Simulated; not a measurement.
# Ti2F2O2, a composed functional: a self-consistent calculation at fixed positions

Program: an electronic-structure code (development build), plane waves with its own PAW datasets. The cell is a known structure type with other elements put in, at an estimated volume. It was generated, and needn't be a real material.

## Input

Lengths are in Å, energies in eV and positions fractional. Keys for the starting density, mixing and convergence are left out.

```yaml
crystal:
  lattice:
    - [3.391941, 0.0, 0.0]
    - [0.0, 7.104232, 0.0]
    - [0.0, 0.0, 2.963013]
  atoms:
    - { symbol: Ti, position: [0.25, 0.11568, 0.75], spin: 1.0 }
    - { symbol: Ti, position: [0.75, 0.88432, 0.25], spin: 1.0 }
    - { symbol: F, position: [0.25, 0.33003, 0.25] }
    - { symbol: F, position: [0.75, 0.66997, 0.75] }
    - { symbol: O, position: [0.25, 0.95168, 0.25] }
    - { symbol: O, position: [0.75, 0.04832, 0.75] }
kpoints:
  mp_grid: { grid: [5, 3, 6], shift: [0, 0, 0] }
magnetization:
  spin_polarized: true
scf:
  occupations: { method: fermi_dirac }
hamiltonian:
  pseudopotentials: { kind: paw }
  xc: { exchange: pbe, correlation: pbe, exx: { coeff: 0.448 } }
basis:
  ecutwfc: 420
```

## Result

- Free energy: -7755.1747 eV per cell, -1292.5291 eV per atom (its zero depends on the PAW datasets)
- Energy extrapolated to zero smearing: -7755.1747 eV per cell
- Valence electrons: 50
- k-points at the start of the run: 24
- Spin: collinear
- Total spin moment of the cell: about 2.0 μB

Electrons near each atom are the smooth valence density's integral over a sphere (radii in Å: Ti 1.40, F 0.96, O 0.95). The spheres may overlap, only waves up to 11 Å⁻¹ are summed, and the values aren't ionic charges. The spin moments are the program's own, from other spheres that don't overlap.

| Atom | Electrons | Spin moment, μB |
|---|---|---|
| Ti 1 | 12.88 | 0.63 |
| Ti 2 | 12.88 | 0.63 |
| F 3 | 6.75 | 0.02 |
| F 4 | 6.75 | 0.02 |
| O 5 | 6.21 | 0.02 |
| O 6 | 6.21 | 0.02 |

Long-wave Fourier components of the smooth valence density, as its integral over the cell times exp(-iG·r), in electrons:

| h k l | d, Å | Re | Im |
|---|---|---|---|
| 0 1 0 | 7.104 | 20.1 | 0.00 |
| 0 2 0 | 3.552 | 3.95 | 0.00 |
| 1 1 0 | 3.061 | -16.9 | 0.00 |
| 1 -1 0 | 3.061 | 16.9 | 0.00 |
| 0 1 1 | 2.735 | 2.19 | 0.00 |
| 0 1 -1 | 2.735 | -2.19 | 0.00 |
| 1 2 0 | 2.453 | 0.47 | 0.00 |
| 1 -2 0 | 2.453 | -0.47 | 0.00 |
| 0 3 0 | 2.368 | 7.54 | 0.00 |
| 0 2 1 | 2.275 | 23.0 | 0.00 |
| 0 2 -1 | 2.275 | -23.0 | 0.00 |
| 1 0 1 | 2.232 | -4.99 | 0.00 |
| 1 0 -1 | 2.232 | 4.99 | 0.00 |
| 1 1 1 | 2.129 | 5.44 | 0.00 |

This state isn't known to be the ground state.
